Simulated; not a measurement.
# Ag3Mg3As3, a composed functional: a self-consistent calculation at fixed positions

Program: an electronic-structure code (development build), plane waves with its own PAW datasets. The cell is a slab in vacuum. It was generated, and needn't be a real material.

## Input

Lengths are in Å, energies in eV and positions fractional. Keys for the starting density, mixing and convergence are left out.

```yaml
crystal:
  lattice:
    - [4.504221, 0.0, 0.0]
    - [0.148912, 6.3975, 0.0]
    - [0.0, 0.0, 21.87509115]
  atoms:
    - { symbol: Ag, position: [0.738768, 0.471617, 0.38871227] }
    - { symbol: Ag, position: [0.226507, 0.001377, 0.51949875] }
    - { symbol: Ag, position: [0.806201, 0.466345, 0.61143019] }
    - { symbol: Mg, position: [0.178718, 0.273545, 0.3933507] }
    - { symbol: Mg, position: [0.862166, 0.727326, 0.48317203] }
    - { symbol: Mg, position: [0.170435, 0.224412, 0.60133665] }
    - { symbol: As, position: [0.313306, 0.741701, 0.38856981] }
    - { symbol: As, position: [0.700146, 0.20418, 0.50644457] }
    - { symbol: As, position: [0.280817, 0.754243, 0.60030276] }
kpoints:
  mp_grid: { grid: [4, 3, 1], shift: [0.5, 0.5, 0.0] }
magnetization:
  spin_polarized: false
scf:
  occupations: { method: fermi_dirac }
  lower_state_search: "off"
hamiltonian:
  pseudopotentials: { kind: paw }
  xc:
    exchange: { pbe: { weight: 1.0, kappa: 0.866, mu: 0.1193 } }
    correlation: lda
efield:
  axis: 3
  dipole_correction: true
  amplitude: 0.276
basis:
  ecutwfc: 420
```

## Result

- Free energy: -42978.6330 eV per cell, -4775.4037 eV per atom (its zero depends on the PAW datasets)
- Energy extrapolated to zero smearing: -42978.5418 eV per cell
- Valence electrons: 132
- k-points at the start of the run: 6
- Spin: not polarised

Electrons near each atom are the smooth valence density's integral over a sphere (radii in Å: Ag 1.40, Mg 1.40, As 1.40). The spheres may overlap, only waves up to 11 Å⁻¹ are summed, and the values aren't ionic charges.

| Atom | Electrons |
|---|---|
| Ag 1 | 18.16 |
| Ag 2 | 18.40 |
| Ag 3 | 18.06 |
| Mg 4 | 8.88 |
| Mg 5 | 8.80 |
| Mg 6 | 9.23 |
| As 7 | 13.84 |
| As 8 | 13.94 |
| As 9 | 13.93 |

Long-wave Fourier components of the smooth valence density, as its integral over the cell times exp(-iG·r), in electrons:

| h k l | d, Å | Re | Im |
|---|---|---|---|
| 0 0 1 | 21.875 | -111 | 0.71 |
| 0 0 2 | 10.938 | 59.7 | -2.91 |
| 0 0 3 | 7.292 | -2.85 | 6.70 |
| 0 1 0 | 6.397 | -14.2 | -1.21 |
| 0 1 1 | 6.140 | 8.59 | 6.76 |
| 0 1 -1 | 6.140 | 3.96 | -2.80 |
| 0 1 2 | 5.522 | 9.50 | -12.1 |
| 0 1 -2 | 5.522 | 16.8 | 4.54 |
| 0 0 4 | 5.469 | -33.7 | -10.6 |
| 0 1 3 | 4.809 | -29.7 | 15.5 |
| 0 1 -3 | 4.809 | -37.3 | -4.50 |
| 1 0 0 | 4.503 | 8.54 | -5.24 |
| 1 0 1 | 4.410 | -5.30 | 9.83 |
| 1 0 -1 | 4.410 | -9.64 | -1.29 |

This state isn't known to be the ground state.
